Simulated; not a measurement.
# Y2Rh6B2, a composed functional: a self-consistent calculation at fixed positions

Program: an electronic-structure code (development build), plane waves with its own PAW datasets. The cell is strained, with displaced atoms. It was generated, and needn't be a real material.

## Input

Lengths are in Å, energies in eV and positions fractional. Keys for the starting density, mixing and convergence are left out.

```yaml
crystal:
  lattice:
    - [8.285345, 0.144433, -0.032797]
    - [0.072217, 4.078367, 0.005643]
    - [-0.016399, 0.005643, 4.173446]
  atoms:
    - { symbol: "Y", position: [0.015353, 0.028734, 0.016772] }
    - { symbol: "Y", position: [0.496948, 0.989035, 0.011044] }
    - { symbol: Rh, position: [0.987676, 0.507237, 0.463515] }
    - { symbol: Rh, position: [0.52394, 0.459956, 0.521625] }
    - { symbol: Rh, position: [0.251465, 0.969956, 0.493922] }
    - { symbol: Rh, position: [0.759591, 0.014238, 0.53231] }
    - { symbol: Rh, position: [0.256784, 0.496384, 0.999018] }
    - { symbol: Rh, position: [0.760229, 0.483197, 0.016893] }
    - { symbol: B, position: [0.256047, 0.541741, 0.483372] }
    - { symbol: B, position: [0.749954, 0.512502, 0.478133] }
kpoints:
  mp_grid: { grid: [2, 5, 4], shift: [0.5, 0.0, 0.0] }
magnetization:
  spin_polarized: false
scf:
  occupations: { method: fermi_dirac }
  lower_state_search: "off"
hamiltonian:
  pseudopotentials: { kind: paw }
  xc: { exchange: r2scan, correlation: pbe }
basis:
  ecutwfc: 500
```

## Result

- Free energy: -46526.2278 eV per cell, -4652.6228 eV per atom (its zero depends on the PAW datasets)
- Energy extrapolated to zero smearing: -46526.1228 eV per cell
- Valence electrons: 130
- k-points at the start of the run: 20
- Spin: not polarised

Electrons near each atom are the smooth valence density's integral over a sphere (radii in Å: Y 1.40, Rh 1.40, B 1.15). The spheres may overlap, only waves up to 11 Å⁻¹ are summed, and the values aren't ionic charges.

| Atom | Electrons |
|---|---|
| Y 1 | 9.09 |
| Y 2 | 9.01 |
| Rh 3 | 16.65 |
| Rh 4 | 16.67 |
| Rh 5 | 16.79 |
| Rh 6 | 16.64 |
| Rh 7 | 16.60 |
| Rh 8 | 16.64 |
| B 9 | 3.77 |
| B 10 | 3.95 |

Long-wave Fourier components of the smooth valence density, as its integral over the cell times exp(-iG·r), in electrons:

| h k l | d, Å | Re | Im |
|---|---|---|---|
| 1 0 0 | 8.281 | 1.15 | 2.46 |
| 0 0 1 | 4.173 | -15.5 | -2.15 |
| 2 0 0 | 4.141 | -16.7 | 1.83 |
| 0 1 0 | 4.077 | -15.9 | -3.17 |
| 1 0 -1 | 3.739 | 1.43 | 1.30 |
| 1 0 1 | 3.715 | -1.85 | -8.10 |
| 1 1 0 | 3.709 | 5.04 | -1.53 |
| 1 -1 0 | 3.607 | -5.23 | -5.16 |
| 2 1 0 | 2.957 | -8.30 | -3.09 |
| 2 0 -1 | 2.951 | -8.22 | 3.66 |
| 2 0 1 | 2.928 | -6.98 | -0.72 |
| 0 1 1 | 2.920 | -8.01 | 1.89 |
| 0 1 -1 | 2.912 | -9.21 | -4.59 |
| 2 -1 0 | 2.855 | -6.62 | 2.52 |

This state isn't known to be the ground state.
